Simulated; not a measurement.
# BiCr2Pt2, HSE06: a self-consistent calculation at fixed positions

Program: an electronic-structure code (development build), plane waves with its own PAW datasets. The cell is a known structure type with other elements put in, at an estimated volume. It was generated, and needn't be a real material.

## Input

Lengths are in Å, energies in eV and positions fractional. Keys for the starting density, mixing and convergence are left out.

```yaml
crystal:
  lattice:
    - [-1.94446393, 3.11261625, 4.00828588]
    - [3.88892786, 0.0, 0.0]
    - [1.94446393, 3.11261625, -4.00828588]
  atoms:
    - { symbol: Bi, position: [0.0, 0.0, 0.0] }
    - { symbol: Cr, position: [0.72021, 0.22021, 0.27979], spin: 3.0 }
    - { symbol: Cr, position: [0.27979, 0.77979, 0.72021], spin: -3.0 }
    - { symbol: Pt, position: [0.7016, 0.5, 0.7016] }
    - { symbol: Pt, position: [0.2984, 0.5, 0.2984] }
kpoints:
  mp_grid: { grid: [2, 3, 2], shift: [0, 0, 0] }
magnetization:
  spin_polarized: true
scf:
  occupations: { method: fermi_dirac }
hamiltonian:
  pseudopotentials: { kind: paw }
  xc: hse06
basis:
  ecutwfc: 420
```

## Result

The hybrid ran on the mesh above. Its free energy and density were then corrected to a 4×5×4 mesh, by adding the change that a PBE run showed between the two meshes.

- Free energy: -44204.3240 eV per cell, -8840.8648 eV per atom (its zero depends on the PAW datasets)
- Valence electrons: 79
- k-points at the start of the run: 6
- Spin: collinear
- Total spin moment of the cell: about 0.0 μB

Electrons near each atom are the smooth valence density's integral over a sphere (radii in Å: Bi 1.40, Cr 1.40, Pt 1.40). The spheres may overlap, only waves up to 11 Å⁻¹ are summed, and the values aren't ionic charges. The spin moments are the program's own, from other spheres that don't overlap.

| Atom | Electrons | Spin moment, μB |
|---|---|---|
| Bi 1 | 13.04 | 0.00 |
| Cr 2 | 12.93 | 3.97 |
| Cr 3 | 12.93 | -3.97 |
| Pt 4 | 17.17 | 0.00 |
| Pt 5 | 17.17 | 0.00 |

Long-wave Fourier components of the smooth valence density, as its integral over the cell times exp(-iG·r), in electrons:

| h k l | d, Å | Re | Im |
|---|---|---|---|
| 0 0 1 | 4.917 | -1.83 | 0.00 |
| 1 0 0 | 4.917 | -1.83 | 0.00 |
| 1 0 -1 | 4.008 | 16.6 | 0.00 |
| 0 1 0 | 3.499 | -11.8 | 0.00 |
| 1 -1 -1 | 3.499 | -11.8 | 0.00 |
| 0 1 1 | 3.298 | -4.16 | 0.00 |
| 1 -1 0 | 3.298 | -4.16 | 0.00 |
| 1 0 1 | 3.113 | 8.86 | 0.00 |
| 0 1 -1 | 2.547 | 27.4 | 0.00 |
| 1 1 0 | 2.547 | 27.4 | 0.00 |
| 1 -1 -2 | 2.547 | 27.4 | 0.00 |
| 2 -1 -1 | 2.547 | 27.4 | 0.00 |
| 0 0 2 | 2.458 | -23.4 | 0.00 |
| 2 0 0 | 2.458 | -23.4 | 0.00 |

This state isn't known to be the ground state.
